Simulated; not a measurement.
# Na4Ge4Al4, r2SCAN: a self-consistent calculation at fixed positions

Program: an electronic-structure code (development build), plane waves with its own PAW datasets. The cell is a slab in vacuum. It was generated, and needn't be a real material.

## Input

Lengths are in Å, energies in eV and positions fractional. Keys for the starting density, mixing and convergence are left out.

```yaml
crystal:
  lattice:
    - [8.763402, 0.0, 0.0]
    - [0.035452, 4.204734, 0.0]
    - [0.0, 0.0, 23.21253166]
  atoms:
    - { symbol: Na, position: [0.597421, 0.297374, 0.48230376] }
    - { symbol: Na, position: [0.776525, 0.337976, 0.63381849] }
    - { symbol: Na, position: [0.664357, 0.748229, 0.36618152] }
    - { symbol: Na, position: [0.859787, 0.797431, 0.51282953] }
    - { symbol: Ge, position: [0.875379, 0.224487, 0.41937] }
    - { symbol: Ge, position: [0.117991, 0.317599, 0.56175154] }
    - { symbol: Ge, position: [0.309576, 0.755884, 0.42915804] }
    - { symbol: Ge, position: [0.526271, 0.830842, 0.57422315] }
    - { symbol: Al, position: [0.143414, 0.314138, 0.45992533] }
    - { symbol: Al, position: [0.392981, 0.330358, 0.59886074] }
    - { symbol: Al, position: [0.04645, 0.712056, 0.37792542] }
    - { symbol: Al, position: [0.250312, 0.742241, 0.5399464] }
kpoints:
  mp_grid: { grid: [2, 4, 1], shift: [0.5, 0.5, 0.0] }
magnetization:
  spin_polarized: false
scf:
  occupations: { method: fermi_dirac }
  lower_state_search: "off"
hamiltonian:
  pseudopotentials: { kind: paw }
  xc: r2scan
efield:
  axis: 3
  dipole_correction: true
  amplitude: 0.052
basis:
  ecutwfc: 500
```

## Result

- Free energy: -25326.0694 eV per cell, -2110.5058 eV per atom (its zero depends on the PAW datasets)
- Energy extrapolated to zero smearing: -25326.0337 eV per cell
- Valence electrons: 104
- k-points at the start of the run: 4
- Spin: not polarised

Electrons near each atom are the smooth valence density's integral over a sphere (radii in Å: Na 1.40, Ge 1.40, Al 1.40). The spheres may overlap, only waves up to 11 Å⁻¹ are summed, and the values aren't ionic charges.

| Atom | Electrons |
|---|---|
| Na 1 | 8.27 |
| Na 2 | 8.12 |
| Na 3 | 8.18 |
| Na 4 | 8.27 |
| Ge 5 | 12.95 |
| Ge 6 | 13.28 |
| Ge 7 | 12.97 |
| Ge 8 | 13.06 |
| Al 9 | 2.23 |
| Al 10 | 2.13 |
| Al 11 | 1.85 |
| Al 12 | 2.36 |

Long-wave Fourier components of the smooth valence density, as its integral over the cell times exp(-iG·r), in electrons:

| h k l | d, Å | Re | Im |
|---|---|---|---|
| 0 0 1 | 23.212 | -89.9 | -1.86 |
| 0 0 2 | 11.606 | 54.6 | 2.38 |
| 1 0 0 | 8.763 | -1.21 | 10.4 |
| 1 0 1 | 8.198 | 2.07 | -8.83 |
| 1 0 -1 | 8.198 | -0.77 | -4.07 |
| 0 0 3 | 7.737 | -14.8 | -1.18 |
| 1 0 2 | 6.994 | -2.02 | 2.03 |
| 1 0 -2 | 6.994 | 3.43 | -6.46 |
| 0 0 4 | 5.803 | -14.0 | -1.08 |
| 1 0 3 | 5.800 | 1.67 | 3.45 |
| 1 0 -3 | 5.800 | -5.67 | 13.6 |
| 1 0 4 | 4.838 | -1.61 | -2.45 |
| 1 0 -4 | 4.838 | 6.27 | -10.9 |
| 0 0 5 | 4.643 | 25.4 | 3.38 |

This state isn't known to be the ground state.
